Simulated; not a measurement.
# Pb2Nd2Pt4, PBE: a self-consistent calculation at fixed positions

Program: an electronic-structure code (development build), plane waves with its own PAW datasets. The cell is a known structure type with other elements put in, then strained and with its atoms displaced. It was generated, and needn't be a real material.

## Input

Lengths are in Å, energies in eV and positions fractional. Keys for the starting density, mixing and convergence are left out.

```yaml
crystal:
  lattice:
    - [2.409124, 4.088926, -0.080834]
    - [-2.220493, 3.98002, -0.025392]
    - [-0.110181, -0.121883, 9.301995]
  atoms:
    - { symbol: Pb, position: [0.990063, 0.01335, 0.015607] }
    - { symbol: Pb, position: [0.006509, 0.031228, 0.492234] }
    - { symbol: Nd, position: [0.264075, 0.32788, 0.235517] }
    - { symbol: Nd, position: [0.685275, 0.688216, 0.76747] }
    - { symbol: Pt, position: [0.269994, 0.339085, 0.591616] }
    - { symbol: Pt, position: [0.623951, 0.712347, 0.086551] }
    - { symbol: Pt, position: [0.352677, 0.338475, 0.931421] }
    - { symbol: Pt, position: [0.662092, 0.693783, 0.411003] }
kpoints:
  mp_grid: { grid: [5, 5, 2], shift: [0.0, 0.5, 0.0] }
magnetization:
  spin_polarized: false
scf:
  occupations: { method: fermi_dirac }
  lower_state_search: "off"
hamiltonian:
  pseudopotentials: { kind: paw }
  xc: pbe
basis:
  ecutwfc: 420
```

## Result

- Free energy: -88567.8417 eV per cell, -11070.9802 eV per atom (its zero depends on the PAW datasets)
- Energy extrapolated to zero smearing: -88567.2522 eV per cell
- Valence electrons: 128
- k-points at the start of the run: 26
- Spin: not polarised

Electrons near each atom are the smooth valence density's integral over a sphere (radii in Å: Pb 1.40, Nd 1.40, Pt 1.40). The spheres may overlap, only waves up to 11 Å⁻¹ are summed, and the values aren't ionic charges.

| Atom | Electrons |
|---|---|
| Pb 1 | 12.30 |
| Pb 2 | 12.27 |
| Nd 3 | 11.65 |
| Nd 4 | 11.54 |
| Pt 5 | 17.05 |
| Pt 6 | 17.13 |
| Pt 7 | 17.08 |
| Pt 8 | 17.00 |

Long-wave Fourier components of the smooth valence density, as its integral over the cell times exp(-iG·r), in electrons:

| h k l | d, Å | Re | Im |
|---|---|---|---|
| 0 0 1 | 9.298 | 3.82 | -3.39 |
| 0 0 2 | 4.649 | 29.7 | -2.70 |
| 1 0 0 | 4.094 | -11.7 | -3.75 |
| 1 1 0 | 4.030 | -25.4 | -4.99 |
| 0 1 0 | 3.933 | -10.5 | 0.56 |
| 1 0 -1 | 3.794 | -14.5 | 0.47 |
| 1 1 -1 | 3.732 | 14.5 | 4.83 |
| 1 0 1 | 3.702 | -2.12 | 1.18 |
| 1 1 1 | 3.664 | -6.21 | 4.96 |
| 0 1 1 | 3.632 | 8.56 | -2.32 |
| 0 1 -1 | 3.613 | -8.22 | 3.99 |
| 1 0 -2 | 3.124 | 14.9 | 1.57 |
| 0 0 3 | 3.099 | 1.02 | -3.73 |
| 1 1 -2 | 3.084 | 13.5 | -2.52 |

This state isn't known to be the ground state.
